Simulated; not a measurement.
# HSiNiCa, a composed functional: a self-consistent calculation at fixed positions

Program: an electronic-structure code (development build), plane waves with its own PAW datasets. The cell is a known structure type with other elements put in, at an estimated volume. It was generated, and needn't be a real material.

## Input

Lengths are in Å, energies in eV and positions fractional. Keys for the starting density, mixing and convergence are left out.

```yaml
crystal:
  lattice:
    - [3.98848078, 0.0, 0.0]
    - [-1.99424039, 3.45412907, 0.0]
    - [0.0, 0.0, 4.64333261]
  atoms:
    - { symbol: H, position: [0.6667, 0.3333, 0.925] }
    - { symbol: Si, position: [0.3333, 0.6667, 0.4337] }
    - { symbol: Ni, position: [0.6667, 0.3333, 0.5568], spin: 2.0 }
    - { symbol: Ca, position: [0.0, 0.0, 0.0] }
kpoints:
  mp_grid: { grid: [5, 5, 4], shift: [0, 0, 0] }
magnetization:
  spin_polarized: true
scf:
  occupations: { method: fermi_dirac, width: 0.1134 }
hamiltonian:
  pseudopotentials: { kind: paw }
  xc: { exchange: pbe, correlation: pbe, exx: { coeff: 0.376 } }
basis:
  ecutwfc: 420
```

## Result

- Free energy: -8309.2609 eV per cell, -2077.3152 eV per atom (its zero depends on the PAW datasets)
- Energy extrapolated to zero smearing: -8309.2568 eV per cell
- Valence electrons: 33
- k-points at the start of the run: 33
- Spin: collinear
- Total spin moment of the cell: about -0.1 μB

Electrons near each atom are the smooth valence density's integral over a sphere (radii in Å: H 0.66, Si 1.40, Ni 1.38, Ca 1.40). The spheres may overlap, only waves up to 11 Å⁻¹ are summed, and the values aren't ionic charges. The spin moments are the program's own, from other spheres that don't overlap.

| Atom | Electrons | Spin moment, μB |
|---|---|---|
| H 1 | 0.67 | -0.04 |
| Si 2 | 3.27 | -0.27 |
| Ni 3 | 17.72 | 0.71 |
| Ca 4 | 8.42 | -0.03 |

Long-wave Fourier components of the smooth valence density, as its integral over the cell times exp(-iG·r), in electrons:

| h k l | d, Å | Re | Im |
|---|---|---|---|
| 0 0 1 | 4.643 | -8.86 | 4.98 |
| 0 1 0 | 3.454 | -2.12 | -11.9 |
| 1 0 0 | 3.454 | -2.12 | 11.9 |
| 1 -1 0 | 3.454 | -2.13 | -11.9 |
| 0 1 1 | 2.771 | 15.9 | 7.16 |
| 0 1 -1 | 2.771 | 6.81 | 11.7 |
| 1 0 1 | 2.771 | 6.81 | -11.7 |
| 1 0 -1 | 2.771 | 15.9 | -7.16 |
| 1 -1 1 | 2.771 | 15.9 | 7.15 |
| 1 -1 -1 | 2.771 | 6.82 | 11.7 |
| 0 0 2 | 2.322 | 13.8 | -6.98 |
| 1 1 0 | 1.994 | 14.4 | 0.00 |
| 2 -1 0 | 1.994 | 14.4 | -0.01 |
| 1 -2 0 | 1.994 | 14.4 | -0.01 |

This state isn't known to be the ground state.
